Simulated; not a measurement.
# Pd4Sb4Se4, LDA: a self-consistent calculation at fixed positions

Program: an electronic-structure code (development build), plane waves with its own PAW datasets. The cell matches entry 9004907 of the Crystallography Open Database, at 1.012 times its volume per atom.

## Input

Lengths are in Å, energies in eV and positions fractional. Keys for the starting density, mixing and convergence are left out.

```yaml
crystal:
  lattice:
    - [6.344009, 0.0, 0.0]
    - [0.0, 6.344009, 0.0]
    - [0.0, 0.0, 6.344009]
  atoms:
    - { symbol: Pd, position: [0.2539, 0.7461, 0.2461] }
    - { symbol: Pd, position: [0.2461, 0.2539, 0.7461] }
    - { symbol: Pd, position: [0.7539, 0.7539, 0.7539] }
    - { symbol: Pd, position: [0.7461, 0.2461, 0.2539] }
    - { symbol: Sb, position: [0.12677, 0.12677, 0.12677] }
    - { symbol: Sb, position: [0.37323, 0.87323, 0.62677] }
    - { symbol: Sb, position: [0.62677, 0.37323, 0.87323] }
    - { symbol: Sb, position: [0.87323, 0.62677, 0.37323] }
    - { symbol: Se, position: [0.63232, 0.86768, 0.13232] }
    - { symbol: Se, position: [0.86768, 0.13232, 0.63232] }
    - { symbol: Se, position: [0.13232, 0.63232, 0.86768] }
    - { symbol: Se, position: [0.36768, 0.36768, 0.36768] }
kpoints:
  mp_grid: { grid: [3, 3, 3], shift: [0.5, 0.5, 0.5] }
magnetization:
  spin_polarized: false
scf:
  occupations: { method: fermi_dirac }
  lower_state_search: "off"
hamiltonian:
  pseudopotentials: { kind: paw }
  xc: lda
basis:
  ecutwfc: 420
```

## Result

- Free energy: -74260.0433 eV per cell, -6188.3369 eV per atom (its zero depends on the PAW datasets)
- Energy extrapolated to zero smearing: -74259.9285 eV per cell
- Valence electrons: 196
- k-points at the start of the run: 4
- Spin: not polarised

Electrons near each atom are the smooth valence density's integral over a sphere (radii in Å: Pd 1.40, Sb 1.40, Se 1.40). The spheres may overlap, only waves up to 11 Å⁻¹ are summed, and the values aren't ionic charges.

| Atom | Electrons |
|---|---|
| Pd 1 | 17.43 |
| Pd 2 | 17.43 |
| Pd 3 | 17.43 |
| Pd 4 | 17.43 |
| Sb 5 | 13.09 |
| Sb 6 | 13.09 |
| Sb 7 | 13.09 |
| Sb 8 | 13.09 |
| Se 9 | 15.00 |
| Se 10 | 15.00 |
| Se 11 | 15.00 |
| Se 12 | 15.00 |

Long-wave Fourier components of the smooth valence density, as its integral over the cell times exp(-iG·r), in electrons:

| h k l | d, Å | Re | Im |
|---|---|---|---|
| 0 1 1 | 4.486 | 0.00 | 4.82 |
| 0 1 -1 | 4.486 | 0.00 | 4.82 |
| 1 0 1 | 4.486 | 0.00 | 4.82 |
| 1 0 -1 | 4.486 | 0.00 | -4.82 |
| 1 1 0 | 4.486 | 0.00 | 4.82 |
| 1 -1 0 | 4.486 | 0.00 | 4.82 |
| 1 1 1 | 3.663 | -0.89 | -18.7 |
| 1 1 -1 | 3.663 | -0.89 | 18.7 |
| 1 -1 1 | 3.663 | -0.89 | 18.7 |
| 1 -1 -1 | 3.663 | -0.89 | -18.7 |
| 0 0 2 | 3.172 | -53.5 | 0.00 |
| 0 2 0 | 3.172 | -53.5 | 0.00 |
| 2 0 0 | 3.172 | -53.5 | 0.00 |
| 0 1 2 | 2.837 | 0.00 | -51.5 |

This state isn't known to be the ground state.
